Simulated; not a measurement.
# AuYb, PBE: a self-consistent calculation at fixed positions

Program: an electronic-structure code (development build), plane waves with its own PAW datasets. The cell matches entry 1510320 of the Crystallography Open Database, at 1.015 times its volume per atom.

## Input

Lengths are in Å, energies in eV and positions fractional. Keys for the starting density, mixing and convergence are left out.

```yaml
crystal:
  lattice:
    - [3.601653, 0.0, 0.0]
    - [0.0, 3.601653, 0.0]
    - [0.0, 0.0, 3.601653]
  atoms:
    - { symbol: Au, position: [0.0, 0.0, 0.0] }
    - { symbol: Yb, position: [0.5, 0.5, 0.5] }
kpoints:
  mp_grid: { grid: [5, 5, 5], shift: [0.0, 0.0, 0.0] }
magnetization:
  spin_polarized: false
scf:
  occupations: { method: fermi_dirac }
  lower_state_search: "off"
hamiltonian:
  pseudopotentials: { kind: paw }
  xc: pbe
basis:
  ecutwfc: 420
```

## Result

- Free energy: -26946.0537 eV per cell, -13473.0269 eV per atom (its zero depends on the PAW datasets)
- Energy extrapolated to zero smearing: -26945.9964 eV per cell
- Valence electrons: 43
- k-points at the start of the run: 10
- Spin: not polarised

Electrons near each atom are the smooth valence density's integral over a sphere (radii in Å: Au 1.40, Yb 1.40). The spheres may overlap, only waves up to 11 Å⁻¹ are summed, and the values aren't ionic charges.

| Atom | Electrons |
|---|---|
| Au 1 | 17.86 |
| Yb 2 | 22.04 |

Long-wave Fourier components of the smooth valence density, as its integral over the cell times exp(-iG·r), in electrons:

| h k l | d, Å | Re | Im |
|---|---|---|---|
| 0 0 1 | 3.602 | -4.57 | 0.00 |
| 0 1 0 | 3.602 | -4.57 | 0.00 |
| 1 0 0 | 3.602 | -4.57 | 0.00 |
| 0 1 1 | 2.547 | 24.6 | 0.00 |
| 0 1 -1 | 2.547 | 24.6 | 0.00 |
| 1 0 1 | 2.547 | 24.6 | 0.00 |
| 1 0 -1 | 2.547 | 24.6 | 0.00 |
| 1 1 0 | 2.547 | 24.6 | 0.00 |
| 1 -1 0 | 2.547 | 24.6 | 0.00 |
| 1 1 1 | 2.079 | -5.02 | 0.00 |
| 1 1 -1 | 2.079 | -5.02 | 0.00 |
| 1 -1 1 | 2.079 | -5.02 | 0.00 |
| 1 -1 -1 | 2.079 | -5.02 | 0.00 |
| 0 0 2 | 1.801 | 16.3 | 0.00 |

This state isn't known to be the ground state.
